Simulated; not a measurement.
# MnK2Cl6, PBE: a self-consistent calculation at fixed positions

Program: an electronic-structure code (development build), plane waves with its own PAW datasets. The cell is a known structure type with other elements put in, at an estimated volume. It was generated, and needn't be a real material.

## Input

Lengths are in Å, energies in eV and positions fractional. Keys for the starting density, mixing and convergence are left out.

```yaml
crystal:
  lattice:
    - [0.0, 4.90709154, 4.90709154]
    - [4.90709154, 0.0, 4.90709154]
    - [4.90709154, 4.90709154, 0.0]
  atoms:
    - { symbol: Mn, position: [0.0, 0.0, 0.0], spin: 3.0 }
    - { symbol: K, position: [0.25, 0.25, 0.25] }
    - { symbol: K, position: [0.75, 0.75, 0.75] }
    - { symbol: Cl, position: [0.771842133, 0.228157867, 0.228157867] }
    - { symbol: Cl, position: [0.228157867, 0.771842133, 0.771842133] }
    - { symbol: Cl, position: [0.228157867, 0.771842133, 0.228157867] }
    - { symbol: Cl, position: [0.771842133, 0.228157867, 0.771842133] }
    - { symbol: Cl, position: [0.228157867, 0.228157867, 0.771842133] }
    - { symbol: Cl, position: [0.771842133, 0.771842133, 0.228157867] }
kpoints:
  mp_grid: { grid: [3, 3, 3], shift: [0.0, 0.0, 0.0] }
magnetization:
  spin_polarized: true
scf:
  occupations: { method: gaussian, width: 0.0165 }
hamiltonian:
  pseudopotentials: { kind: paw }
  xc: pbe
basis:
  ecutwfc: 420
```

## Result

- Free energy: -13464.1375 eV per cell, -1496.0153 eV per atom (its zero depends on the PAW datasets)
- Energy extrapolated to zero smearing: -13464.1375 eV per cell
- Valence electrons: 75
- k-points at the start of the run: 4
- Spin: collinear
- Total spin moment of the cell: about 3.0 μB

Electrons near each atom are the smooth valence density's integral over a sphere (radii in Å: Mn 1.40, K 1.40, Cl 1.28). The spheres may overlap, only waves up to 11 Å⁻¹ are summed, and the values aren't ionic charges. The spin moments are the program's own, from other spheres that don't overlap.

| Atom | Electrons | Spin moment, μB |
|---|---|---|
| Mn 1 | 14.94 | 2.66 |
| K 2 | 7.79 | 0.01 |
| K 3 | 7.79 | 0.01 |
| Cl 4 | 6.23 | 0.00 |
| Cl 5 | 6.23 | 0.00 |
| Cl 6 | 6.23 | 0.00 |
| Cl 7 | 6.23 | 0.00 |
| Cl 8 | 6.23 | 0.00 |
| Cl 9 | 6.23 | 0.00 |

Long-wave Fourier components of the smooth valence density, as its integral over the cell times exp(-iG·r), in electrons:

| h k l | d, Å | Re | Im |
|---|---|---|---|
| 0 0 1 | 5.666 | 17.9 | 0.00 |
| 0 1 0 | 5.666 | 17.9 | 0.00 |
| 1 0 0 | 5.666 | 17.9 | 0.00 |
| 1 1 1 | 5.666 | 17.9 | 0.00 |
| 0 1 1 | 4.907 | 10.2 | 0.00 |
| 1 0 1 | 4.907 | 10.2 | 0.00 |
| 1 1 0 | 4.907 | 10.2 | 0.00 |
| 0 1 -1 | 3.470 | 14.5 | 0.00 |
| 1 0 -1 | 3.470 | 14.5 | 0.00 |
| 1 1 2 | 3.470 | 14.5 | 0.00 |
| 1 -1 0 | 3.470 | 14.5 | 0.00 |
| 1 2 1 | 3.470 | 14.5 | 0.00 |
| 2 1 1 | 3.470 | 14.5 | 0.00 |
| 0 1 2 | 2.959 | 9.23 | 0.00 |

This state isn't known to be the ground state.
